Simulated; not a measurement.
# TeHo, a composed functional: a self-consistent calculation at fixed positions

Program: an electronic-structure code (development build), plane waves with its own PAW datasets. The cell is a known structure type with other elements put in, at an estimated volume. It was generated, and needn't be a real material.

## Input

Lengths are in Å, energies in eV and positions fractional. Keys for the starting density, mixing and convergence are left out.

```yaml
crystal:
  lattice:
    - [0.0, 3.207189, 3.207189]
    - [3.207189, 0.0, 3.207189]
    - [3.207189, 3.207189, 0.0]
  atoms:
    - { symbol: Te, position: [0.5, 0.5, 0.5] }
    - { symbol: Ho, position: [0.0, 0.0, 0.0] }
kpoints:
  mp_grid: { grid: [3, 3, 3], shift: [0, 0, 0] }
magnetization:
  spin_polarized: false
scf:
  occupations: { method: fermi_dirac, width: 0.0621 }
hamiltonian:
  pseudopotentials: { kind: paw }
  xc: { exchange: pbe, correlation: pbe, exx: { coeff: 0.088 } }
basis:
  ecutwfc: 420
```

## Result

The hybrid ran on the mesh above. Its free energy and density were then corrected to a 5×5×5 mesh, by adding the change that a PBE run showed between the two meshes.

- Free energy: -18299.2009 eV per cell, -9149.6004 eV per atom (its zero depends on the PAW datasets)
- Valence electrons: 37
- Spin: not polarised

Electrons near each atom are the smooth valence density's integral over a sphere (radii in Å: Te 1.40, Ho 1.40). The spheres may overlap, only waves up to 11 Å⁻¹ are summed, and the values aren't ionic charges.

| Atom | Electrons |
|---|---|
| Te 1 | 14.25 |
| Ho 2 | 18.85 |

Long-wave Fourier components of the smooth valence density, as its integral over the cell times exp(-iG·r), in electrons:

| h k l | d, Å | Re | Im |
|---|---|---|---|
| 0 0 1 | 3.703 | 4.24 | 0.00 |
| 0 1 0 | 3.703 | 4.24 | 0.00 |
| 1 0 0 | 3.703 | 4.24 | 0.00 |
| 1 1 1 | 3.703 | 4.24 | 0.00 |
| 0 1 1 | 3.207 | 24.1 | 0.00 |
| 1 0 1 | 3.207 | 24.1 | 0.00 |
| 1 1 0 | 3.207 | 24.1 | 0.00 |
| 0 1 -1 | 2.268 | 17.9 | 0.00 |
| 1 0 -1 | 2.268 | 17.9 | 0.00 |
| 1 1 2 | 2.268 | 17.9 | 0.00 |
| 1 -1 0 | 2.268 | 17.9 | 0.00 |
| 1 2 1 | 2.268 | 17.9 | 0.00 |
| 2 1 1 | 2.268 | 17.9 | 0.00 |
| 0 1 2 | 1.934 | 3.50 | 0.00 |

A later search on this cell and these settings reached a lower state, so the state above isn't the ground state.
